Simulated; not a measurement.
# Os2O4, r2SCAN +U: a self-consistent calculation at fixed positions

Program: an electronic-structure code (development build), plane waves with its own PAW datasets. The cell is a known structure type with other elements put in, at an estimated volume. It was generated, and needn't be a real material.

## Input

Lengths are in Å, energies in eV and positions fractional. Keys for the starting density, mixing and convergence are left out.

```yaml
crystal:
  lattice:
    - [4.53876845, 0.0, 0.0]
    - [0.0, 4.53876845, 0.0]
    - [0.0, 0.0, 2.98356705]
  atoms:
    - { symbol: Os, position: [0.0, 0.0, 0.0], spin: 4.0 }
    - { symbol: Os, position: [0.5, 0.5, 0.5], spin: -4.0 }
    - { symbol: O, position: [0.304, 0.304, 0.0] }
    - { symbol: O, position: [0.696, 0.696, 0.0] }
    - { symbol: O, position: [0.804, 0.196, 0.5] }
    - { symbol: O, position: [0.196, 0.804, 0.5] }
kpoints:
  mp_grid: { grid: [4, 4, 6], shift: [0.5, 0.5, 0.5] }
magnetization:
  spin_polarized: true
scf:
  occupations: { method: fermi_dirac }
hamiltonian:
  pseudopotentials: { kind: paw }
  xc: r2scan
  hubbard:
    projectors: all-electron-ortho-atomic
    sites: [{ species: Os, l: d, u_eff: 1.36 }]
basis:
  ecutwfc: 500
```

## Result

- Free energy: -25062.6783 eV per cell, -4177.1130 eV per atom (its zero depends on the PAW datasets)
- Energy extrapolated to zero smearing: -25062.6623 eV per cell
- Valence electrons: 56
- k-points at the start of the run: 18
- Spin: collinear
- Total spin moment of the cell: about 0.0 μB

Electrons near each atom are the smooth valence density's integral over a sphere (radii in Å: Os 1.40, O 0.95). The spheres may overlap, only waves up to 11 Å⁻¹ are summed, and the values aren't ionic charges. The spin moments are the program's own, from other spheres that don't overlap.

| Atom | Electrons | Spin moment, μB |
|---|---|---|
| Os 1 | 15.72 | 0.78 |
| Os 2 | 15.72 | -0.78 |
| O 3 | 5.91 | -0.03 |
| O 4 | 5.91 | -0.03 |
| O 5 | 5.91 | 0.03 |
| O 6 | 5.91 | 0.03 |

Long-wave Fourier components of the smooth valence density, as its integral over the cell times exp(-iG·r), in electrons:

| h k l | d, Å | Re | Im |
|---|---|---|---|
| 1 1 0 | 3.209 | 21.1 | 0.00 |
| 1 -1 0 | 3.209 | 21.1 | 0.00 |
| 0 1 1 | 2.493 | 9.40 | 0.00 |
| 0 1 -1 | 2.493 | 9.40 | 0.00 |
| 1 0 1 | 2.493 | 9.40 | 0.00 |
| 1 0 -1 | 2.493 | 9.40 | 0.00 |
| 0 2 0 | 2.269 | 1.86 | 0.00 |
| 2 0 0 | 2.269 | 1.86 | 0.00 |
| 1 1 1 | 2.185 | -11.9 | 0.00 |
| 1 1 -1 | 2.185 | -11.9 | 0.00 |
| 1 -1 1 | 2.185 | 11.9 | 0.00 |
| 1 -1 -1 | 2.185 | 11.9 | 0.00 |
| 1 2 0 | 2.030 | 7.54 | 0.00 |
| 1 -2 0 | 2.030 | -7.54 | 0.00 |

This state isn't known to be the ground state.
